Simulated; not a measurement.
# VF3Na, LDA +U with spin-orbit coupling: a self-consistent calculation at fixed positions

Program: an electronic-structure code (development build), plane waves with its own PAW datasets. The cell is a known structure type with other elements put in, at an estimated volume, with no exact symmetry. It was generated, and needn't be a real material.

## Input

Lengths are in Å, energies in eV and positions fractional. Keys for the starting density, mixing and convergence are left out.

```yaml
crystal:
  lattice:
    - [4.29160505, 0.0, 0.0]
    - [0.0, 4.29160505, 0.0]
    - [0.0, 0.0, 4.29160505]
  atoms:
    - { symbol: V, position: [0.996924861, 0.993304915, 0.992814936] }
    - { symbol: F, position: [0.491338119, 0.998446973, 0.988907579] }
    - { symbol: F, position: [0.996581185, 0.496884594, 0.999248342] }
    - { symbol: F, position: [0.00681575, 0.989353224, 0.498071038] }
    - { symbol: Na, position: [0.5065766, 0.502972157, 0.50949783] }
kpoints:
  mp_grid: { grid: [4, 4, 4], shift: [0.0, 0.0, 0.0] }
magnetization:
  noncollinear: true
  spin_orbit: true
scf:
  occupations: { method: fermi_dirac }
hamiltonian:
  pseudopotentials: { kind: paw_fr }
  xc: lda
  hubbard:
    projectors: all-electron-ortho-atomic
    sites: [{ species: V, l: d, u: 8.09, j: 0.47 }]
basis:
  ecutwfc: 420
```

## Result

- Free energy: -6706.3194 eV per cell, -1341.2639 eV per atom (its zero depends on the PAW datasets)
- Energy extrapolated to zero smearing: -6706.2798 eV per cell
- Valence electrons: 43
- k-points at the start of the run: 36
- Spin: spinor wavefunctions, with every site's spin moment under 0.01 μB

Electrons near each atom are the smooth valence density's integral over a sphere (radii in Å: V 1.40, F 0.96, Na 1.40). The spheres may overlap, only waves up to 11 Å⁻¹ are summed, and the values aren't ionic charges.

| Atom | Electrons |
|---|---|
| V 1 | 11.94 |
| F 2 | 6.69 |
| F 3 | 6.67 |
| F 4 | 6.68 |
| Na 5 | 8.06 |

Eigenvalues of the Hubbard occupation matrices (spin and orbital together):

- V 1 3d: 0.03 0.03 0.07 0.07 0.08 0.08 0.53 0.53 1.00 1.00

Long-wave Fourier components of the smooth valence density, as its integral over the cell times exp(-iG·r), in electrons:

| h k l | d, Å | Re | Im |
|---|---|---|---|
| 0 0 1 | 4.292 | 8.92 | 1.30 |
| 0 1 0 | 4.292 | 8.92 | 0.93 |
| 1 0 0 | 4.292 | 8.91 | 0.02 |
| 0 1 1 | 3.035 | 9.40 | 0.07 |
| 0 1 -1 | 3.035 | 9.45 | -0.47 |
| 1 0 1 | 3.035 | 9.44 | -0.51 |
| 1 0 -1 | 3.035 | 9.45 | 0.39 |
| 1 1 0 | 3.035 | 9.44 | -0.34 |
| 1 -1 0 | 3.035 | 9.42 | -1.21 |
| 1 1 1 | 2.478 | -13.4 | 0.45 |
| 1 1 -1 | 2.478 | -13.4 | -0.09 |
| 1 -1 1 | 2.478 | -13.4 | 0.55 |
| 1 -1 -1 | 2.478 | -13.4 | 0.00 |
| 0 0 2 | 2.146 | 24.6 | 0.63 |

A later search on this cell and these settings reached a lower state, so the state above isn't the ground state.
